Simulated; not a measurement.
# S2Co2Sb2, r2SCAN: a self-consistent calculation at fixed positions

Program: an electronic-structure code (development build), plane waves with its own PAW datasets. The cell is a crystal's, with a point defect. It was generated, and needn't be a real material. It carries a charge of +1 e.

## Input

Lengths are in Å, energies in eV and positions fractional. Keys for the starting density, mixing and convergence are left out.

```yaml
crystal:
  lattice:
    - [5.195698, -0.005959, 0.02236]
    - [-0.007156, 5.539791, 0.036078]
    - [0.016556, 0.022243, 3.652925]
  atoms:
    - { symbol: S, position: [0.304447, 0.013337, 0.983784] }
    - { symbol: Co, position: [0.714315, 0.498699, 0.503564] }
    - { symbol: Sb, position: [0.044915, 0.380721, 0.013835] }
    - { symbol: Sb, position: [0.966847, 0.887637, 0.510588] }
    - { symbol: S, position: [0.440199, 0.641237, 0.026786] }
    - { symbol: Co, position: [0.541885, 0.130962, 0.498884] }
kpoints:
  mp_grid: { grid: [4, 3, 5], shift: [0.0, 0.5, 0.0] }
magnetization:
  spin_polarized: false
scf:
  occupations: { method: fermi_dirac }
  lower_state_search: "off"
hamiltonian:
  pseudopotentials: { kind: paw }
  xc: r2scan
total_charge: 1
basis:
  ecutwfc: 500
```

## Result

- Free energy: -25082.2061 eV per cell, -4180.3677 eV per atom (its zero depends on the PAW datasets)
- Energy extrapolated to zero smearing: -25082.1163 eV per cell
- Valence electrons: 75
- k-points at the start of the run: 31
- Spin: not polarised

Electrons near each atom are the smooth valence density's integral over a sphere (radii in Å: S 1.32, Co 1.39, Sb 1.40). The spheres may overlap, only waves up to 11 Å⁻¹ are summed, and the values aren't ionic charges.

| Atom | Electrons |
|---|---|
| S 1 | 5.63 |
| Co 2 | 16.77 |
| Sb 3 | 13.07 |
| Sb 4 | 13.04 |
| S 5 | 5.36 |
| Co 6 | 16.64 |

Long-wave Fourier components of the smooth valence density, as the integral over the cell of the density times exp(-iG·r), in electrons:

| h k l | d, Å | Re | Im |
|---|---|---|---|
| 0 1 0 | 5.540 | -2.93 | -8.60 |
| 1 0 0 | 5.196 | -0.17 | 12.1 |
| 1 -1 0 | 3.794 | -4.89 | -17.1 |
| 1 1 0 | 3.785 | -4.62 | -2.61 |
| 0 0 1 | 3.653 | -20.9 | -0.20 |
| 0 1 1 | 3.067 | -8.94 | 0.53 |
| 0 1 -1 | 3.032 | -7.67 | -1.92 |
| 1 0 1 | 3.001 | 11.0 | -23.1 |
| 1 0 -1 | 2.976 | 12.0 | -23.2 |
| 0 2 0 | 2.770 | 14.9 | 1.89 |
| 1 1 1 | 2.648 | -8.58 | -11.0 |
| 1 -1 -1 | 2.634 | -4.88 | 27.3 |
| 1 -1 1 | 2.629 | -1.78 | 28.8 |
| 1 1 -1 | 2.609 | -7.68 | -12.0 |

This state isn't known to be the ground state. Spin polarisation was switched off, and a magnetic state may lie much lower.
